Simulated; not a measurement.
# Rb2FeCl6Be, PBE: a self-consistent calculation at fixed positions

Program: an electronic-structure code (development build), plane waves with its own PAW datasets. The cell is a known structure type with other elements put in, at an estimated volume. It was generated, and needn't be a real material.

## Input

Lengths are in Å, energies in eV and positions fractional. Keys for the starting density, mixing and convergence are left out.

```yaml
crystal:
  lattice:
    - [0.0, 5.035057, 5.035057]
    - [5.035057, 0.0, 5.035057]
    - [5.035057, 5.035057, 0.0]
  atoms:
    - { symbol: Rb, position: [0.75, 0.75, 0.75] }
    - { symbol: Rb, position: [0.25, 0.25, 0.25] }
    - { symbol: Fe, position: [0.0, 0.0, 0.0] }
    - { symbol: Cl, position: [0.7696, 0.7696, 0.2304] }
    - { symbol: Cl, position: [0.2304, 0.2304, 0.7696] }
    - { symbol: Cl, position: [0.2304, 0.7696, 0.7696] }
    - { symbol: Cl, position: [0.7696, 0.2304, 0.2304] }
    - { symbol: Cl, position: [0.7696, 0.2304, 0.7696] }
    - { symbol: Cl, position: [0.2304, 0.7696, 0.2304] }
    - { symbol: Be, position: [0.5, 0.5, 0.5] }
kpoints:
  mp_grid: { grid: [3, 3, 3], shift: [0.0, 0.0, 0.0] }
magnetization:
  spin_polarized: false
scf:
  occupations: { method: cold, width: 0.0506 }
  lower_state_search: "off"
hamiltonian:
  pseudopotentials: { kind: paw }
  xc: pbe
basis:
  ecutwfc: 420
```

## Result

- Free energy: -17594.6552 eV per cell, -1759.4655 eV per atom (its zero depends on the PAW datasets)
- Energy extrapolated to zero smearing: -17594.6541 eV per cell
- Valence electrons: 78
- k-points at the start of the run: 4
- Spin: not polarised

Electrons near each atom are the smooth valence density's integral over a sphere (radii in Å: Rb 1.40, Fe 1.40, Cl 1.28, Be 1.31). The spheres may overlap, only waves up to 11 Å⁻¹ are summed, and the values aren't ionic charges.

| Atom | Electrons |
|---|---|
| Rb 1 | 7.44 |
| Rb 2 | 7.44 |
| Fe 3 | 15.77 |
| Cl 4 | 6.21 |
| Cl 5 | 6.21 |
| Cl 6 | 6.21 |
| Cl 7 | 6.21 |
| Cl 8 | 6.21 |
| Cl 9 | 6.21 |
| Be 10 | 0.88 |

Long-wave Fourier components of the smooth valence density, as its integral over the cell times exp(-iG·r), in electrons:

| h k l | d, Å | Re | Im |
|---|---|---|---|
| 0 0 1 | 5.814 | 17.5 | 0.00 |
| 0 1 0 | 5.814 | 17.5 | 0.00 |
| 1 0 0 | 5.814 | 17.5 | 0.00 |
| 1 1 1 | 5.814 | 17.5 | 0.00 |
| 0 1 1 | 5.035 | 13.2 | 0.00 |
| 1 0 1 | 5.035 | 13.2 | 0.00 |
| 1 1 0 | 5.035 | 13.2 | 0.00 |
| 0 1 -1 | 3.560 | 14.7 | 0.00 |
| 1 0 -1 | 3.560 | 14.7 | 0.00 |
| 1 1 2 | 3.560 | 14.7 | 0.00 |
| 1 2 1 | 3.560 | 14.7 | 0.00 |
| 1 -1 0 | 3.560 | 14.7 | 0.00 |
| 2 1 1 | 3.560 | 14.7 | 0.00 |
| 0 1 2 | 3.036 | 10.3 | 0.00 |

This state isn't known to be the ground state.
